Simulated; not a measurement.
# C7Ga4Zn3, PBE: a self-consistent calculation at fixed positions

Program: an electronic-structure code (development build), plane waves with its own PAW datasets. The cell is a known structure type with other elements put in, then strained and with its atoms displaced. It was generated, and needn't be a real material.

## Input

Lengths are in Å, energies in eV and positions fractional. Keys for the starting density, mixing and convergence are left out.

```yaml
crystal:
  lattice:
    - [5.412369, 3.127895, 1.63407]
    - [-5.414998, 3.127833, 1.642852]
    - [-0.001369, -6.252028, 1.631403]
  atoms:
    - { symbol: C, position: [0.557281, 0.565028, 0.495633] }
    - { symbol: Ga, position: [0.501714, 0.676524, 0.887388] }
    - { symbol: Ga, position: [0.98181, 0.524344, 0.723026] }
    - { symbol: Ga, position: [0.707422, 0.917834, 0.468802] }
    - { symbol: Ga, position: [0.977682, 0.003521, 0.049282] }
    - { symbol: C, position: [0.856262, 0.611538, 0.022997] }
    - { symbol: C, position: [0.003233, 0.796942, 0.548969] }
    - { symbol: C, position: [0.609978, 0.023433, 0.857231] }
    - { symbol: Zn, position: [0.527198, 0.300603, 0.041296] }
    - { symbol: Zn, position: [0.108194, 0.54094, 0.392932] }
    - { symbol: Zn, position: [0.4123, 0.087166, 0.574329] }
    - { symbol: C, position: [0.166738, 0.436486, 0.002917] }
    - { symbol: C, position: [0.947962, 0.149313, 0.435766] }
    - { symbol: C, position: [0.365188, 0.963507, 0.15867] }
kpoints:
  mp_grid: { grid: [4, 4, 4], shift: [0.0, 0.0, 0.0] }
magnetization:
  spin_polarized: false
scf:
  occupations: { method: fermi_dirac }
  lower_state_search: "off"
hamiltonian:
  pseudopotentials: { kind: paw }
  xc: pbe
basis:
  ecutwfc: 420
```

## Result

- Free energy: -26817.9443 eV per cell, -1915.5675 eV per atom (its zero depends on the PAW datasets)
- Energy extrapolated to zero smearing: -26817.8430 eV per cell
- Valence electrons: 116
- k-points at the start of the run: 36
- Spin: not polarised

Electrons near each atom are the smooth valence density's integral over a sphere (radii in Å: C 1.06, Ga 1.40, Zn 1.40). The spheres may overlap, only waves up to 11 Å⁻¹ are summed, and the values aren't ionic charges.

| Atom | Electrons |
|---|---|
| C 1 | 3.27 |
| Ga 2 | 12.19 |
| Ga 3 | 12.33 |
| Ga 4 | 12.49 |
| Ga 5 | 12.10 |
| C 6 | 3.39 |
| C 7 | 3.38 |
| C 8 | 3.55 |
| Zn 9 | 11.35 |
| Zn 10 | 11.47 |
| Zn 11 | 11.48 |
| C 12 | 3.27 |
| C 13 | 3.60 |
| C 14 | 3.34 |

Long-wave Fourier components of the smooth valence density, as its integral over the cell times exp(-iG·r), in electrons:

| h k l | d, Å | Re | Im |
|---|---|---|---|
| 1 0 -1 | 5.415 | -4.51 | 6.26 |
| 0 1 -1 | 5.415 | 0.87 | 2.48 |
| 1 -1 0 | 5.414 | -5.31 | 4.37 |
| 0 1 0 | 4.353 | 1.28 | 6.82 |
| 1 0 0 | 4.348 | -0.65 | 4.82 |
| 0 0 1 | 4.346 | -0.14 | 6.83 |
| 1 1 -1 | 3.393 | 17.1 | 2.37 |
| 1 -1 -1 | 3.392 | 14.1 | 1.83 |
| 1 -1 1 | 3.387 | 18.0 | -12.0 |
| 1 1 -2 | 3.127 | 6.29 | 13.6 |
| 2 -1 -1 | 3.126 | 7.73 | 0.66 |
| 1 -2 1 | 3.126 | 12.6 | 2.55 |
| 0 2 -1 | 2.877 | -22.1 | 3.77 |
| 1 -2 0 | 2.876 | 33.0 | -2.12 |

This state isn't known to be the ground state.
